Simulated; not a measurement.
# NaO2, a composed functional: a self-consistent calculation at fixed positions

Program: an electronic-structure code (development build), plane waves with its own PAW datasets. The cell is a crystal's, with a point defect. It was generated, and needn't be a real material.

## Input

Lengths are in Å, energies in eV and positions fractional. Keys for the starting density, mixing and convergence are left out.

```yaml
crystal:
  lattice:
    - [3.11712, -0.026982, 0.010002]
    - [-1.581928, 2.738199, -0.008568]
    - [0.032293, -1.823352, 5.185407]
  atoms:
    - { symbol: Na, position: [0.023345, 0.019368, 0.937796] }
    - { symbol: O, position: [0.249881, 0.472541, 0.697788] }
    - { symbol: O, position: [0.815207, 0.554777, 0.273928] }
kpoints:
  mp_grid: { grid: [7, 7, 4], shift: [0.0, 0.0, 0.5] }
magnetization:
  spin_polarized: false
scf:
  occupations: { method: fermi_dirac }
  lower_state_search: "off"
hamiltonian:
  pseudopotentials: { kind: paw }
  xc: { exchange: pbe, correlation: lda }
basis:
  ecutwfc: 420
```

## Result

- Free energy: -2641.3453 eV per cell, -880.4484 eV per atom (its zero depends on the PAW datasets)
- Energy extrapolated to zero smearing: -2641.1929 eV per cell
- Valence electrons: 21
- k-points at the start of the run: 98
- Spin: not polarised

Electrons near each atom are the smooth valence density's integral over a sphere (radii in Å: Na 1.40, O 0.95). The spheres may overlap, only waves up to 11 Å⁻¹ are summed, and the values aren't ionic charges.

| Atom | Electrons |
|---|---|
| Na 1 | 8.56 |
| O 2 | 5.26 |
| O 3 | 5.16 |

Long-wave Fourier components of the smooth valence density, as the integral over the cell of the density times exp(-iG·r), in electrons:

| h k l | d, Å | Re | Im |
|---|---|---|---|
| 0 0 1 | 5.183 | 4.60 | 2.79 |
| 0 1 -1 | 2.685 | 5.38 | -3.05 |
| 1 -1 0 | 2.682 | 6.76 | -0.15 |
| 1 0 0 | 2.648 | 7.81 | -1.29 |
| 0 0 2 | 2.591 | -2.34 | 3.17 |
| 1 -1 1 | 2.578 | -1.71 | 2.46 |
| 0 1 0 | 2.569 | -1.19 | -0.13 |
| 1 0 -1 | 2.535 | -1.91 | -0.99 |
| 0 1 -2 | 2.234 | 9.84 | -6.21 |
| 1 -1 -1 | 2.225 | 11.5 | -3.63 |
| 1 0 1 | 2.214 | 11.5 | 0.70 |
| 1 -1 2 | 2.057 | 6.36 | 3.84 |
| 0 1 1 | 2.047 | 8.01 | 1.41 |
| 1 0 -2 | 2.028 | 4.66 | -4.85 |

This state isn't known to be the ground state.
